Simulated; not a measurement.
# Si4Re6La2, r2SCAN: a self-consistent calculation at fixed positions

Program: an electronic-structure code (development build), plane waves with its own PAW datasets. The cell is a known structure type with other elements put in, then strained and with its atoms displaced. It was generated, and needn't be a real material.

## Input

Lengths are in Å, energies in eV and positions fractional. Keys for the starting density, mixing and convergence are left out.

```yaml
crystal:
  lattice:
    - [2.965409, 4.771681, -0.077236]
    - [-2.913731, 4.741844, -0.000237]
    - [-0.096588, -0.056109, 7.006048]
  atoms:
    - { symbol: Si, position: [0.364795, 0.281746, 0.001572] }
    - { symbol: Si, position: [0.67714, 0.708228, 0.46117] }
    - { symbol: Si, position: [0.621126, 0.653175, 0.005612] }
    - { symbol: Si, position: [0.338607, 0.339085, 0.49571] }
    - { symbol: Re, position: [0.504955, 0.505093, 0.26886] }
    - { symbol: Re, position: [0.47431, 0.003357, 0.770028] }
    - { symbol: Re, position: [0.032377, 0.455462, 0.250785] }
    - { symbol: Re, position: [0.535294, 0.411497, 0.774474] }
    - { symbol: Re, position: [0.493526, 0.037206, 0.249961] }
    - { symbol: Re, position: [0.016497, 0.483908, 0.757471] }
    - { symbol: La, position: [0.940024, 0.036971, 0.986643] }
    - { symbol: La, position: [0.982394, 0.001464, 0.477883] }
kpoints:
  mp_grid: { grid: [4, 4, 3], shift: [0.0, 0.0, 0.0] }
magnetization:
  spin_polarized: false
scf:
  occupations: { method: gaussian, width: 0.0112 }
  lower_state_search: "off"
hamiltonian:
  pseudopotentials: { kind: paw }
  xc: r2scan
basis:
  ecutwfc: 500
```

## Result

- Free energy: -80365.3605 eV per cell, -6697.1134 eV per atom (its zero depends on the PAW datasets)
- Energy extrapolated to zero smearing: -80365.3603 eV per cell
- Valence electrons: 128
- k-points at the start of the run: 26
- Spin: not polarised

Electrons near each atom are the smooth valence density's integral over a sphere (radii in Å: Si 1.40, Re 1.40, La 1.40). The spheres may overlap, only waves up to 11 Å⁻¹ are summed, and the values aren't ionic charges.

| Atom | Electrons |
|---|---|
| Si 1 | 5.45 |
| Si 2 | 4.42 |
| Si 3 | 4.37 |
| Si 4 | 4.74 |
| Re 5 | 14.34 |
| Re 6 | 14.20 |
| Re 7 | 14.06 |
| Re 8 | 14.41 |
| Re 9 | 14.50 |
| Re 10 | 13.78 |
| La 11 | 8.47 |
| La 12 | 8.35 |

Long-wave Fourier components of the smooth valence density, as its integral over the cell times exp(-iG·r), in electrons:

| h k l | d, Å | Re | Im |
|---|---|---|---|
| 0 0 1 | 7.003 | 2.88 | -1.72 |
| 1 0 0 | 5.023 | -15.7 | 0.45 |
| 0 1 0 | 4.977 | -11.3 | -15.4 |
| 1 1 0 | 4.756 | -14.3 | 4.80 |
| 1 0 -1 | 4.144 | -1.07 | 0.82 |
| 0 1 1 | 4.085 | 3.14 | -1.56 |
| 0 1 -1 | 4.030 | -1.71 | -4.22 |
| 1 0 1 | 4.022 | -3.89 | 2.11 |
| 1 1 -1 | 3.964 | 1.15 | 0.38 |
| 1 1 1 | 3.906 | -2.40 | -0.69 |
| 0 0 2 | 3.502 | -40.4 | 11.8 |
| 1 -1 0 | 2.939 | -6.18 | -1.39 |
| 1 0 -2 | 2.916 | 20.9 | 7.90 |
| 0 1 2 | 2.884 | 21.0 | 6.48 |

This state isn't known to be the ground state.
